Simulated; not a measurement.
# CuAl2, PBE: a self-consistent calculation at fixed positions

Program: an electronic-structure code (development build), plane waves with its own PAW datasets. The cell is a known structure type with other elements put in, at an estimated volume. It was generated, and needn't be a real material.

## Input

Lengths are in Å, energies in eV and positions fractional. Keys for the starting density, mixing and convergence are left out.

```yaml
crystal:
  lattice:
    - [0.0, 2.9273, 2.9273]
    - [2.9273, 0.0, 2.9273]
    - [2.9273, 2.9273, 0.0]
  atoms:
    - { symbol: Cu, position: [0.0, 0.0, 0.0] }
    - { symbol: Al, position: [0.25, 0.25, 0.25] }
    - { symbol: Al, position: [0.75, 0.75, 0.75] }
kpoints:
  mp_grid: { grid: [5, 5, 5], shift: [0.0, 0.0, 0.0] }
magnetization:
  spin_polarized: false
scf:
  occupations: { method: fermi_dirac }
  lower_state_search: "off"
hamiltonian:
  pseudopotentials: { kind: paw }
  xc: pbe
basis:
  ecutwfc: 420
```

## Result

- Free energy: -7700.7341 eV per cell, -2566.9114 eV per atom (its zero depends on the PAW datasets)
- Energy extrapolated to zero smearing: -7700.7201 eV per cell
- Valence electrons: 25
- k-points at the start of the run: 10
- Spin: not polarised

Electrons near each atom are the smooth valence density's integral over a sphere (radii in Å: Cu 1.40, Al 1.40). The spheres may overlap, only waves up to 11 Å⁻¹ are summed, and the values aren't ionic charges.

| Atom | Electrons |
|---|---|
| Cu 1 | 18.91 |
| Al 2 | 2.20 |
| Al 3 | 2.20 |

Long-wave Fourier components of the smooth valence density, as its integral over the cell times exp(-iG·r), in electrons:

| h k l | d, Å | Re | Im |
|---|---|---|---|
| 0 0 1 | 3.380 | 15.3 | 0.00 |
| 0 1 0 | 3.380 | 15.3 | 0.00 |
| 1 0 0 | 3.380 | 15.3 | 0.00 |
| 1 1 1 | 3.380 | 15.3 | 0.00 |
| 0 1 1 | 2.927 | 13.5 | 0.00 |
| 1 0 1 | 2.927 | 13.5 | 0.00 |
| 1 1 0 | 2.927 | 13.5 | 0.00 |
| 0 1 -1 | 2.070 | 11.3 | 0.00 |
| 1 0 -1 | 2.070 | 11.3 | 0.00 |
| 1 1 2 | 2.070 | 11.3 | 0.00 |
| 1 2 1 | 2.070 | 11.3 | 0.00 |
| 1 -1 0 | 2.070 | 11.3 | 0.00 |
| 2 1 1 | 2.070 | 11.3 | 0.00 |
| 0 1 2 | 1.765 | 10.1 | 0.00 |

This state isn't known to be the ground state.
